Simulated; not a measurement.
# Cr2O6Tl2, PBE +U: a self-consistent calculation at fixed positions

Program: an electronic-structure code (development build), plane waves with its own PAW datasets. The cell is a known structure type with other elements put in, at an estimated volume. It was generated, and needn't be a real material.

## Input

Lengths are in Å, energies in eV and positions fractional. Keys for the starting density, mixing and convergence are left out.

```yaml
crystal:
  lattice:
    - [0.0, 3.72411478, 3.72411478]
    - [3.72411478, 0.0, 3.72411478]
    - [3.72411478, 3.72411478, 0.0]
  atoms:
    - { symbol: Cr, position: [0.0, 0.0, 0.0], spin: 3.0 }
    - { symbol: Cr, position: [0.5, 0.5, 0.5], spin: -3.0 }
    - { symbol: O, position: [0.75, 0.25, 0.25] }
    - { symbol: O, position: [0.25, 0.75, 0.75] }
    - { symbol: O, position: [0.25, 0.75, 0.25] }
    - { symbol: O, position: [0.75, 0.25, 0.75] }
    - { symbol: O, position: [0.25, 0.25, 0.75] }
    - { symbol: O, position: [0.75, 0.75, 0.25] }
    - { symbol: Tl, position: [0.25, 0.25, 0.25] }
    - { symbol: Tl, position: [0.75, 0.75, 0.75] }
kpoints:
  mp_grid: { grid: [4, 4, 4], shift: [0.0, 0.0, 0.0] }
magnetization:
  spin_polarized: true
scf:
  occupations: { method: fermi_dirac, width: 0.04 }
hamiltonian:
  pseudopotentials: { kind: paw }
  xc: pbe
  hubbard:
    sites: [{ species: Cr, l: d, u_eff: 6.89 }]
    projectors: all-electron-ortho-atomic
basis:
  ecutwfc: 420
```

## Result

- Free energy: -33034.1570 eV per cell, -3303.4157 eV per atom (its zero depends on the PAW datasets)
- Energy extrapolated to zero smearing: -33034.1447 eV per cell
- Valence electrons: 90
- k-points at the start of the run: 36 (the crystal's symmetry wasn't imposed)
- Spin: collinear
- Total spin moment of the cell: about 0.0 μB

Electrons near each atom are the smooth valence density's integral over a sphere (radii in Å: Cr 1.40, O 0.95, Tl 1.40). The spheres may overlap, only waves up to 11 Å⁻¹ are summed, and the values aren't ionic charges. The spin moments are the program's own, from other spheres that don't overlap.

| Atom | Electrons | Spin moment, μB |
|---|---|---|
| Cr 1 | 15.26 | 2.23 |
| Cr 2 | 15.26 | -2.23 |
| O 3 | 5.75 | 0.00 |
| O 4 | 5.75 | 0.00 |
| O 5 | 5.75 | 0.00 |
| O 6 | 5.75 | 0.00 |
| O 7 | 5.75 | 0.00 |
| O 8 | 5.75 | 0.00 |
| Tl 9 | 11.08 | 0.00 |
| Tl 10 | 11.08 | 0.00 |

Long-wave Fourier components of the smooth valence density, as the integral over the cell of the density times exp(-iG·r), in electrons:

| h k l | d, Å | Re | Im |
|---|---|---|---|
| 0 1 1 | 3.724 | 14.2 | 0.00 |
| 1 0 1 | 3.724 | 14.2 | 0.00 |
| 1 1 0 | 3.724 | 14.2 | 0.00 |
| 0 1 -1 | 2.633 | 20.5 | 0.00 |
| 1 0 -1 | 2.633 | 20.5 | 0.00 |
| 1 1 2 | 2.633 | 20.5 | 0.00 |
| 1 2 1 | 2.633 | 20.5 | 0.00 |
| 1 -1 0 | 2.633 | 20.5 | 0.00 |
| 2 1 1 | 2.633 | 20.5 | 0.00 |
| 0 0 2 | 2.150 | -14.6 | 0.00 |
| 0 2 0 | 2.150 | -14.6 | 0.00 |
| 2 0 0 | 2.150 | -14.6 | 0.00 |
| 2 2 2 | 2.150 | -14.6 | 0.00 |
| 0 2 2 | 1.862 | 35.3 | 0.00 |

This state isn't known to be the ground state.
